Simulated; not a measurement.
# Pd2B2Ta, HSE06: a self-consistent calculation at fixed positions

Program: an electronic-structure code (development build), plane waves with its own PAW datasets. The cell is a known structure type with other elements put in, at an estimated volume. It was generated, and needn't be a real material.

## Input

Lengths are in Å, energies in eV and positions fractional. Keys for the starting density, mixing and convergence are left out.

```yaml
crystal:
  lattice:
    - [0.0, 3.63410315, 0.0]
    - [3.63410315, 0.0, 0.0]
    - [1.81705157, 1.81705157, -4.37709929]
  atoms:
    - { symbol: Pd, position: [0.75, 0.25, 0.5], spin: 1.0 }
    - { symbol: Pd, position: [0.25, 0.75, 0.5], spin: 1.0 }
    - { symbol: B, position: [0.375, 0.375, 0.25], spin: 0.0 }
    - { symbol: B, position: [0.625, 0.625, 0.75], spin: 0.0 }
    - { symbol: Ta, position: [0.0, 0.0, 0.0], spin: 0.0 }
kpoints:
  mp_grid: { grid: [3, 3, 3], shift: [0, 0, 0] }
magnetization:
  spin_polarized: true
scf:
  occupations: { method: fermi_dirac }
hamiltonian:
  pseudopotentials: { kind: paw }
  xc: hse06
basis:
  ecutwfc: 420
```

## Result

The hybrid ran on the mesh above. Its free energy and density were then corrected to a 5×5×4 mesh, by adding the change that a PBE run showed between the two meshes.

- Free energy: -24194.8088 eV per cell, -4838.9618 eV per atom (its zero depends on the PAW datasets)
- Valence electrons: 55
- k-points at the start of the run: 6
- Spin: collinear
- Total spin moment of the cell: about 0.7 μB

Electrons near each atom are the smooth valence density's integral over a sphere (radii in Å: Pd 1.40, B 1.15, Ta 1.40). The spheres may overlap, only waves up to 11 Å⁻¹ are summed, and the values aren't ionic charges. The spin moments are the program's own, from other spheres that don't overlap.

| Atom | Electrons | Spin moment, μB |
|---|---|---|
| Pd 1 | 18.24 | 0.20 |
| Pd 2 | 18.24 | 0.20 |
| B 3 | 3.02 | 0.02 |
| B 4 | 3.02 | 0.02 |
| Ta 5 | 10.95 | 0.12 |

Long-wave Fourier components of the smooth valence density, as its integral over the cell times exp(-iG·r), in electrons:

| h k l | d, Å | Re | Im |
|---|---|---|---|
| 0 0 1 | 4.377 | -19.8 | 0.00 |
| 0 1 0 | 3.356 | 5.04 | 0.00 |
| 1 0 0 | 3.356 | 5.04 | 0.00 |
| 0 1 1 | 3.356 | 5.04 | 0.00 |
| 1 0 1 | 3.356 | 5.04 | 0.00 |
| 1 1 1 | 2.570 | -13.1 | 0.00 |
| 1 -1 0 | 2.570 | -13.1 | 0.00 |
| 0 1 -1 | 2.275 | 5.34 | 0.00 |
| 1 0 -1 | 2.275 | 5.34 | 0.00 |
| 0 1 2 | 2.275 | 5.35 | 0.00 |
| 1 0 2 | 2.275 | 5.35 | 0.00 |
| 1 1 0 | 2.216 | 21.1 | 0.00 |
| 1 1 2 | 2.216 | 21.1 | 0.00 |
| 1 -1 1 | 2.216 | 21.1 | 0.00 |

This state isn't known to be the ground state.
